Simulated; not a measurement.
# CuLiO2, HSE06: a self-consistent calculation at fixed positions

Program: an electronic-structure code (development build), plane waves with its own PAW datasets. The cell is a known structure type with other elements put in, at an estimated volume. It was generated, and needn't be a real material.

## Input

Lengths are in Å, energies in eV and positions fractional. Keys for the starting density, mixing and convergence are left out.

```yaml
crystal:
  lattice:
    - [2.97564612, 0.0, 0.0]
    - [-1.48782306, 2.57698835, 0.0]
    - [-1.48782306, 0.85899612, 4.69666363]
  atoms:
    - { symbol: Cu, position: [0.0, 0.0, 0.0], spin: 1.0 }
    - { symbol: Li, position: [0.5, 0.5, 0.5] }
    - { symbol: O, position: [0.25, 0.75, 0.75] }
    - { symbol: O, position: [0.75, 0.25, 0.25] }
kpoints:
  mp_grid: { grid: [3, 3, 1], shift: [0, 0, 0] }
magnetization:
  spin_polarized: true
scf:
  occupations: { method: fermi_dirac, width: 0.0107 }
hamiltonian:
  pseudopotentials: { kind: paw }
  xc: hse06
basis:
  ecutwfc: 420
```

## Result

The hybrid ran on the mesh above. Its free energy and density were then corrected to a 7×7×4 mesh, by adding the change that a PBE run showed between the two meshes.

- Free energy: -7962.1823 eV per cell, -1990.5456 eV per atom (its zero depends on the PAW datasets)
- Valence electrons: 34
- k-points at the start of the run: 4
- Spin: collinear
- Total spin moment of the cell: about 2.0 μB

Electrons near each atom are the smooth valence density's integral over a sphere (radii in Å: Cu 1.40, Li 1.40, O 0.95). The spheres may overlap, only waves up to 11 Å⁻¹ are summed, and the values aren't ionic charges. The spin moments are the program's own, from other spheres that don't overlap.

| Atom | Electrons | Spin moment, μB |
|---|---|---|
| Cu 1 | 18.71 | 0.99 |
| Li 2 | 3.44 | 0.01 |
| O 3 | 5.61 | 0.52 |
| O 4 | 5.61 | 0.52 |

Long-wave Fourier components of the smooth valence density, as its integral over the cell times exp(-iG·r), in electrons:

| h k l | d, Å | Re | Im |
|---|---|---|---|
| 0 0 1 | 4.697 | 14.3 | 0.00 |
| 0 1 0 | 2.535 | 11.5 | 0.00 |
| 1 0 0 | 2.535 | 11.5 | 0.00 |
| 1 -1 -1 | 2.535 | 11.5 | 0.00 |
| 0 1 1 | 2.420 | 7.01 | 0.00 |
| 1 0 -1 | 2.420 | 7.01 | 0.00 |
| 1 -1 0 | 2.420 | 7.01 | 0.00 |
| 0 0 2 | 2.348 | 7.00 | 0.00 |
| 0 1 -1 | 2.080 | 19.5 | 0.00 |
| 1 0 1 | 2.080 | 19.5 | 0.00 |
| 1 -1 -2 | 2.080 | 19.5 | 0.00 |
| 0 1 2 | 1.902 | 9.44 | 0.00 |
| 1 0 -2 | 1.902 | 9.44 | 0.00 |
| 1 -1 1 | 1.902 | 9.44 | 0.00 |

This state isn't known to be the ground state.
